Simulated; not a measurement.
# F6TlCs3, r2SCAN: a self-consistent calculation at fixed positions

Program: an electronic-structure code (development build), plane waves with its own PAW datasets. The cell is strained, with displaced atoms. It was generated, and needn't be a real material.

## Input

Lengths are in Å, energies in eV and positions fractional. Keys for the starting density, mixing and convergence are left out.

```yaml
crystal:
  lattice:
    - [-0.031047, 6.661171, 0.121064]
    - [6.582458, -0.031047, 0.010507]
    - [3.268247, 3.229123, -4.683374]
  atoms:
    - { symbol: F, position: [0.988462, 0.280329, 0.003057] }
    - { symbol: F, position: [0.247807, 0.984023, 0.047927] }
    - { symbol: F, position: [0.976064, 0.673396, 0.025571] }
    - { symbol: F, position: [0.709617, 0.020113, 0.974482] }
    - { symbol: Tl, position: [0.994982, 0.033424, 0.963036] }
    - { symbol: F, position: [0.217243, 0.179055, 0.576785] }
    - { symbol: F, position: [0.808423, 0.779344, 0.426503] }
    - { symbol: Cs, position: [0.499975, 0.504594, 0.992353] }
    - { symbol: Cs, position: [0.73471, 0.254132, 0.511823] }
    - { symbol: Cs, position: [0.231625, 0.759125, 0.509547] }
kpoints:
  mp_grid: { grid: [3, 4, 4], shift: [0.0, 0.5, 0.0] }
magnetization:
  spin_polarized: false
scf:
  occupations: { method: fermi_dirac, width: 0.0391 }
  lower_state_search: "off"
hamiltonian:
  pseudopotentials: { kind: paw }
  xc: r2scan
basis:
  ecutwfc: 500
```

## Result

- Free energy: -33378.8620 eV per cell, -3337.8862 eV per atom (its zero depends on the PAW datasets)
- Energy extrapolated to zero smearing: -33378.8620 eV per cell
- Valence electrons: 82
- k-points at the start of the run: 24
- Spin: not polarised

Electrons near each atom are the smooth valence density's integral over a sphere (radii in Å: F 0.96, Tl 1.40, Cs 1.40). The spheres may overlap, only waves up to 11 Å⁻¹ are summed, and the values aren't ionic charges.

| Atom | Electrons |
|---|---|
| F 1 | 6.92 |
| F 2 | 6.79 |
| F 3 | 6.75 |
| F 4 | 6.86 |
| Tl 5 | 12.62 |
| F 6 | 6.84 |
| F 7 | 6.73 |
| Cs 8 | 6.70 |
| Cs 9 | 6.74 |
| Cs 10 | 6.73 |

Long-wave Fourier components of the smooth valence density, as its integral over the cell times exp(-iG·r), in electrons:

| h k l | d, Å | Re | Im |
|---|---|---|---|
| 1 0 0 | 5.546 | 19.7 | 1.34 |
| 0 1 0 | 5.418 | 17.0 | -2.07 |
| 0 1 1 | 5.401 | 15.7 | -0.93 |
| 1 0 1 | 5.360 | 14.7 | 1.99 |
| 0 0 1 | 4.747 | 17.7 | 1.22 |
| 1 -1 0 | 4.703 | 9.71 | -2.34 |
| 1 1 1 | 4.659 | 9.89 | 0.38 |
| 1 -1 -1 | 3.380 | 5.53 | 3.54 |
| 1 1 0 | 3.372 | 4.64 | -2.53 |
| 2 0 1 | 3.329 | 31.1 | 0.98 |
| 1 -1 1 | 3.303 | -1.98 | 6.56 |
| 0 2 1 | 3.291 | 31.5 | -2.66 |
| 1 1 2 | 3.280 | -1.14 | 1.41 |
| 1 0 -1 | 2.899 | 8.10 | 1.68 |

This state isn't known to be the ground state.
